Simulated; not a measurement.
# ThPb, a composed functional: a self-consistent calculation at fixed positions

Program: an electronic-structure code (development build), plane waves with its own PAW datasets. The cell matches entry 2310170 of the Crystallography Open Database, at 1.008 times its volume per atom.

## Input

Lengths are in Å, energies in eV and positions fractional. Keys for the starting density, mixing and convergence are left out.

```yaml
crystal:
  lattice:
    - [4.55713695, 0.0, 0.0]
    - [0.0, 4.55713695, 0.0]
    - [0.0, 0.0, 5.65907171]
  atoms:
    - { symbol: Th, position: [0.5, 0.5, 0.5] }
    - { symbol: Pb, position: [0.0, 0.0, 0.0] }
kpoints:
  mp_grid: { grid: [4, 4, 3], shift: [0.0, 0.0, 0.5] }
magnetization:
  spin_polarized: false
scf:
  occupations: { method: fermi_dirac }
  lower_state_search: "off"
hamiltonian:
  pseudopotentials: { kind: paw }
  xc: { exchange: r2scan, correlation: pbesol }
basis:
  ecutwfc: 500
```

## Result

- Free energy: -25192.7488 eV per cell, -12596.3744 eV per atom (its zero depends on the PAW datasets)
- Energy extrapolated to zero smearing: -25192.6866 eV per cell
- Valence electrons: 26
- k-points at the start of the run: 12
- Spin: not polarised

Electrons near each atom are the smooth valence density's integral over a sphere (radii in Å: Th 1.40, Pb 1.40). The spheres may overlap, only waves up to 11 Å⁻¹ are summed, and the values aren't ionic charges.

| Atom | Electrons |
|---|---|
| Th 1 | 8.24 |
| Pb 2 | 11.83 |

Long-wave Fourier components of the smooth valence density, as its integral over the cell times exp(-iG·r), in electrons:

| h k l | d, Å | Re | Im |
|---|---|---|---|
| 0 0 1 | 5.659 | 3.30 | 0.00 |
| 0 1 0 | 4.557 | 3.73 | 0.00 |
| 1 0 0 | 4.557 | 3.73 | 0.00 |
| 0 1 1 | 3.549 | 13.6 | 0.00 |
| 0 1 -1 | 3.549 | 13.6 | 0.00 |
| 1 0 1 | 3.549 | 13.6 | 0.00 |
| 1 0 -1 | 3.549 | 13.6 | 0.00 |
| 1 1 0 | 3.222 | 12.0 | 0.00 |
| 1 -1 0 | 3.222 | 12.0 | 0.00 |
| 0 0 2 | 2.829 | 10.4 | 0.00 |
| 1 1 1 | 2.800 | 3.68 | 0.00 |
| 1 1 -1 | 2.800 | 3.68 | 0.00 |
| 1 -1 1 | 2.800 | 3.68 | 0.00 |
| 1 -1 -1 | 2.800 | 3.68 | 0.00 |

This state isn't known to be the ground state.
